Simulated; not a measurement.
# In2Co3S2, PBE: a self-consistent calculation at fixed positions

Program: an electronic-structure code (development build), plane waves with its own PAW datasets. The cell is strained, with displaced atoms. It was generated, and needn't be a real material.

## Input

Lengths are in Å, energies in eV and positions fractional. Keys for the starting density, mixing and convergence are left out.

```yaml
crystal:
  lattice:
    - [-0.005825, -2.942771, 4.271938]
    - [2.538812, -1.60174, -4.301497]
    - [2.806991, 1.567823, 4.270551]
  atoms:
    - { symbol: In, position: [0.967814, 0.008566, 0.987634] }
    - { symbol: Co, position: [0.98926, 0.510034, 0.515091] }
    - { symbol: Co, position: [0.504232, 0.029623, 0.495665] }
    - { symbol: Co, position: [0.9812, 0.962015, 0.508691] }
    - { symbol: S, position: [0.701877, 0.307389, 0.858027] }
    - { symbol: S, position: [0.305705, 0.704611, 0.144792] }
    - { symbol: In, position: [0.493949, 0.473336, 0.510956] }
kpoints:
  mp_grid: { grid: [4, 4, 4], shift: [0.5, 0.0, 0.0] }
magnetization:
  spin_polarized: false
scf:
  occupations: { method: fermi_dirac }
  lower_state_search: "off"
hamiltonian:
  pseudopotentials: { kind: paw }
  xc: pbe
basis:
  ecutwfc: 420
```

## Result

- Free energy: -28379.2051 eV per cell, -4054.1722 eV per atom (its zero depends on the PAW datasets)
- Energy extrapolated to zero smearing: -28379.1208 eV per cell
- Valence electrons: 89
- k-points at the start of the run: 32
- Spin: not polarised

Electrons near each atom are the smooth valence density's integral over a sphere (radii in Å: In 1.40, Co 1.39, S 1.32). The spheres may overlap, only waves up to 11 Å⁻¹ are summed, and the values aren't ionic charges.

| Atom | Electrons |
|---|---|
| In 1 | 11.62 |
| Co 2 | 17.36 |
| Co 3 | 17.43 |
| Co 4 | 17.10 |
| S 5 | 5.63 |
| S 6 | 5.65 |
| In 7 | 11.73 |

Long-wave Fourier components of the smooth valence density, as its integral over the cell times exp(-iG·r), in electrons:

| h k l | d, Å | Re | Im |
|---|---|---|---|
| 0 0 1 | 4.406 | -38.9 | 3.19 |
| 0 1 0 | 4.290 | 11.5 | -0.37 |
| 1 -1 1 | 4.282 | 14.0 | 10.9 |
| 1 0 0 | 4.242 | 11.7 | 4.71 |
| 0 1 -1 | 3.737 | -2.03 | 0.48 |
| 1 -1 0 | 3.727 | -1.80 | -4.72 |
| 1 0 1 | 3.717 | -2.93 | 1.90 |
| 0 1 1 | 2.672 | 4.06 | -1.39 |
| 1 -1 2 | 2.671 | 3.98 | -3.71 |
| 1 0 -1 | 2.656 | 4.06 | -3.13 |
| 1 -2 1 | 2.623 | 4.61 | 8.21 |
| 1 1 0 | 2.601 | 4.63 | 8.57 |
| 2 -1 1 | 2.594 | 4.23 | 2.28 |
| 0 1 -2 | 2.283 | 7.47 | -3.13 |

This state isn't known to be the ground state.
